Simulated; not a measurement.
# Se4InMo2, r2SCAN: a self-consistent calculation at fixed positions

Program: an electronic-structure code (development build), plane waves with its own PAW datasets. The cell is a known structure type with other elements put in, at an estimated volume. It was generated, and needn't be a real material.

## Input

Lengths are in Å, energies in eV and positions fractional. Keys for the starting density, mixing and convergence are left out.

```yaml
crystal:
  lattice:
    - [0.0, 3.494086, 0.0]
    - [6.42346, 0.0, 0.0]
    - [-2.891874, 1.747043, -6.292248]
  atoms:
    - { symbol: Se, position: [0.3675, 0.9726, 0.265] }
    - { symbol: Se, position: [0.6325, 0.0274, 0.735] }
    - { symbol: In, position: [0.0, 0.0, 0.0] }
    - { symbol: Se, position: [0.8938, 0.4493, 0.2124] }
    - { symbol: Se, position: [0.1062, 0.5507, 0.7876] }
    - { symbol: Mo, position: [0.2561, 0.6904, 0.4878] }
    - { symbol: Mo, position: [0.7439, 0.3096, 0.5122] }
kpoints:
  mp_grid: { grid: [5, 3, 3], shift: [0.5, 0.0, 0.5] }
magnetization:
  spin_polarized: false
scf:
  occupations: { method: gaussian, width: 0.1743 }
  lower_state_search: "off"
hamiltonian:
  pseudopotentials: { kind: paw }
  xc: r2scan
basis:
  ecutwfc: 500
```

## Result

- Free energy: -37461.5980 eV per cell, -5351.6569 eV per atom (its zero depends on the PAW datasets)
- Energy extrapolated to zero smearing: -37461.5764 eV per cell
- Valence electrons: 105
- k-points at the start of the run: 23
- Spin: not polarised

Electrons near each atom are the smooth valence density's integral over a sphere (radii in Å: Se 1.40, In 1.40, Mo 1.40). The spheres may overlap, only waves up to 11 Å⁻¹ are summed, and the values aren't ionic charges.

| Atom | Electrons |
|---|---|
| Se 1 | 15.24 |
| Se 2 | 15.24 |
| In 3 | 11.71 |
| Se 4 | 15.24 |
| Se 5 | 15.24 |
| Mo 6 | 12.53 |
| Mo 7 | 12.53 |

Long-wave Fourier components of the smooth valence density, as its integral over the cell times exp(-iG·r), in electrons:

| h k l | d, Å | Re | Im |
|---|---|---|---|
| 0 0 1 | 6.292 | -8.74 | 0.00 |
| 0 1 0 | 5.837 | 3.25 | 0.00 |
| 0 1 -1 | 5.601 | 12.5 | 0.00 |
| 0 1 1 | 3.595 | 5.78 | 0.00 |
| 0 1 -2 | 3.432 | 5.57 | 0.00 |
| 1 0 0 | 3.367 | 10.2 | 0.00 |
| 1 0 1 | 3.367 | 10.2 | 0.00 |
| 0 2 -1 | 3.208 | 2.21 | 0.00 |
| 0 0 2 | 3.146 | -18.3 | 0.00 |
| 1 1 0 | 3.068 | -1.55 | 0.00 |
| 1 -1 1 | 3.068 | -1.55 | 0.00 |
| 0 2 0 | 2.918 | 33.9 | 0.00 |
| 0 2 -2 | 2.801 | -43.1 | 0.00 |
| 1 1 1 | 2.785 | -41.6 | 0.00 |

This state isn't known to be the ground state.
